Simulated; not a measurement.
# Bi2SrS2, HSE06: a self-consistent calculation at fixed positions

Program: an electronic-structure code (development build), plane waves with its own PAW datasets. The cell is a known structure type with other elements put in, then strained and with its atoms displaced. It was generated, and needn't be a real material.

## Input

Lengths are in Å, energies in eV and positions fractional. Keys for the starting density, mixing and convergence are left out.

```yaml
crystal:
  lattice:
    - [2.204507, 3.87664, -0.020384]
    - [-2.40753, 3.993855, 0.100168]
    - [-0.199584, 0.076261, 7.283118]
  atoms:
    - { symbol: Bi, position: [0.327319, 0.305354, 0.346627] }
    - { symbol: Bi, position: [0.600204, 0.729483, 0.666467] }
    - { symbol: Sr, position: [0.961742, 0.124798, 0.938162] }
    - { symbol: S, position: [0.259992, 0.41304, 0.708099] }
    - { symbol: S, position: [0.694746, 0.66222, 0.275059] }
kpoints:
  mp_grid: { grid: [3, 3, 2], shift: [0, 0, 0] }
magnetization:
  spin_polarized: false
scf:
  occupations: { method: cold, width: 0.0294 }
hamiltonian:
  pseudopotentials: { kind: paw }
  xc: hse06
basis:
  ecutwfc: 420
```

## Result

The hybrid ran on the mesh above. Its free energy and density were then corrected to a 5×5×3 mesh, by adding the change that a PBE run showed between the two meshes.

- Free energy: -30151.9790 eV per cell, -6030.3958 eV per atom (its zero depends on the PAW datasets)
- Valence electrons: 52
- k-points at the start of the run: 10
- Spin: not polarised

Electrons near each atom are the smooth valence density's integral over a sphere (radii in Å: Bi 1.40, Sr 1.40, S 1.32). The spheres may overlap, only waves up to 11 Å⁻¹ are summed, and the values aren't ionic charges.

| Atom | Electrons |
|---|---|
| Bi 1 | 12.83 |
| Bi 2 | 12.97 |
| Sr 3 | 8.07 |
| S 4 | 5.50 |
| S 5 | 5.36 |

Long-wave Fourier components of the smooth valence density, as its integral over the cell times exp(-iG·r), in electrons:

| h k l | d, Å | Re | Im |
|---|---|---|---|
| 0 0 1 | 7.274 | -8.50 | 3.70 |
| 0 1 0 | 4.062 | -5.81 | -2.48 |
| 1 1 0 | 3.931 | -10.6 | -4.21 |
| 1 0 0 | 3.888 | -8.44 | -1.63 |
| 0 0 2 | 3.637 | -10.2 | 3.98 |
| 0 1 1 | 3.635 | -2.21 | -1.23 |
| 1 1 1 | 3.486 | 18.8 | 0.75 |
| 1 0 -1 | 3.480 | 16.6 | 3.45 |
| 0 1 -1 | 3.465 | 15.7 | -5.08 |
| 1 1 -1 | 3.432 | 2.33 | -6.20 |
| 1 0 1 | 3.379 | 5.43 | 3.36 |
| 0 1 2 | 2.789 | 19.8 | -2.89 |
| 1 0 -2 | 2.704 | 0.58 | -3.68 |
| 1 1 2 | 2.695 | 0.72 | 0.72 |

This state isn't known to be the ground state.
